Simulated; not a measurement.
# Cr4Cs4O4, PBE +U: a self-consistent calculation at fixed positions

Program: an electronic-structure code (development build), plane waves with its own PAW datasets. The cell is a known structure type with other elements put in, then strained and with its atoms displaced. It was generated, and needn't be a real material.

## Input

Lengths are in Å, energies in eV and positions fractional. Keys for the starting density, mixing and convergence are left out.

```yaml
crystal:
  lattice:
    - [-0.146055, 0.00958, 5.663458]
    - [4.87722, -4.934644, 2.702454]
    - [5.125337, 5.036706, -2.94509]
  atoms:
    - { symbol: Cr, position: [0.41212, 0.197737, 0.509384] }
    - { symbol: Cr, position: [0.411887, 0.479951, 0.810229] }
    - { symbol: Cr, position: [0.115577, 0.809417, 0.496757] }
    - { symbol: Cr, position: [0.097906, 0.512761, 0.207806] }
    - { symbol: Cs, position: [0.737828, 0.192606, 0.174587] }
    - { symbol: Cs, position: [0.079481, 0.201294, 0.802912] }
    - { symbol: Cs, position: [0.766388, 0.782096, 0.81376] }
    - { symbol: Cs, position: [0.416565, 0.811959, 0.180443] }
    - { symbol: O, position: [0.216958, 0.202775, 0.175753] }
    - { symbol: O, position: [0.562558, 0.212767, 0.822194] }
    - { symbol: O, position: [0.252511, 0.819124, 0.813405] }
    - { symbol: O, position: [0.950926, 0.810095, 0.197089] }
kpoints:
  mp_grid: { grid: [4, 3, 3], shift: [0.0, 0.5, 0.0] }
magnetization:
  spin_polarized: true
scf:
  occupations: { method: fermi_dirac }
hamiltonian:
  pseudopotentials: { kind: paw }
  xc: pbe
  hubbard:
    projectors: all-electron-ortho-atomic
    sites: [{ species: Cr, l: d, u_eff: 2.09 }]
total_charge: 2
basis:
  ecutwfc: 420
```

## Result

- Free energy: -38470.6051 eV per cell, -3205.8838 eV per atom (its zero depends on the PAW datasets)
- Energy extrapolated to zero smearing: -38470.4823 eV per cell
- Valence electrons: 114
- k-points at the start of the run: 19
- Spin: collinear
- Total spin moment of the cell: about -0.4 μB

Electrons near each atom are the smooth valence density's integral over a sphere (radii in Å: Cr 1.40, Cs 1.40, O 0.95). The spheres may overlap, only waves up to 11 Å⁻¹ are summed, and the values aren't ionic charges. The spin moments are the program's own, from other spheres that don't overlap.

| Atom | Electrons | Spin moment, μB |
|---|---|---|
| Cr 1 | 12.74 | -3.58 |
| Cr 2 | 13.11 | -2.96 |
| Cr 3 | 12.80 | 3.37 |
| Cr 4 | 12.88 | 3.25 |
| Cs 5 | 6.73 | -0.01 |
| Cs 6 | 6.72 | -0.01 |
| Cs 7 | 6.70 | -0.01 |
| Cs 8 | 6.72 | 0.00 |
| O 9 | 5.50 | -0.15 |
| O 10 | 5.61 | 0.23 |
| O 11 | 5.51 | -0.04 |
| O 12 | 5.56 | -0.25 |

Long-wave Fourier components of the smooth valence density, as its integral over the cell times exp(-iG·r), in electrons:

| h k l | d, Å | Re | Im |
|---|---|---|---|
| 0 0 1 | 7.134 | 3.46 | 0.40 |
| 0 1 0 | 6.989 | -0.01 | -1.21 |
| 1 0 -1 | 5.033 | 0.34 | 29.2 |
| 0 1 1 | 4.996 | -6.04 | -1.61 |
| 0 1 -1 | 4.990 | -13.0 | -0.44 |
| 1 0 0 | 4.931 | -0.19 | -28.2 |
| 1 1 -1 | 4.914 | -0.89 | -22.8 |
| 1 1 0 | 4.821 | 2.33 | 26.2 |
| 1 0 -2 | 3.601 | -3.53 | 9.37 |
| 1 -1 -1 | 3.570 | -1.18 | 5.22 |
| 0 0 2 | 3.567 | -20.6 | 0.48 |
| 1 1 -2 | 3.555 | 3.55 | -10.6 |
| 1 -1 0 | 3.531 | -0.27 | -13.7 |
| 0 2 0 | 3.495 | -23.9 | 3.27 |

This state isn't known to be the ground state.
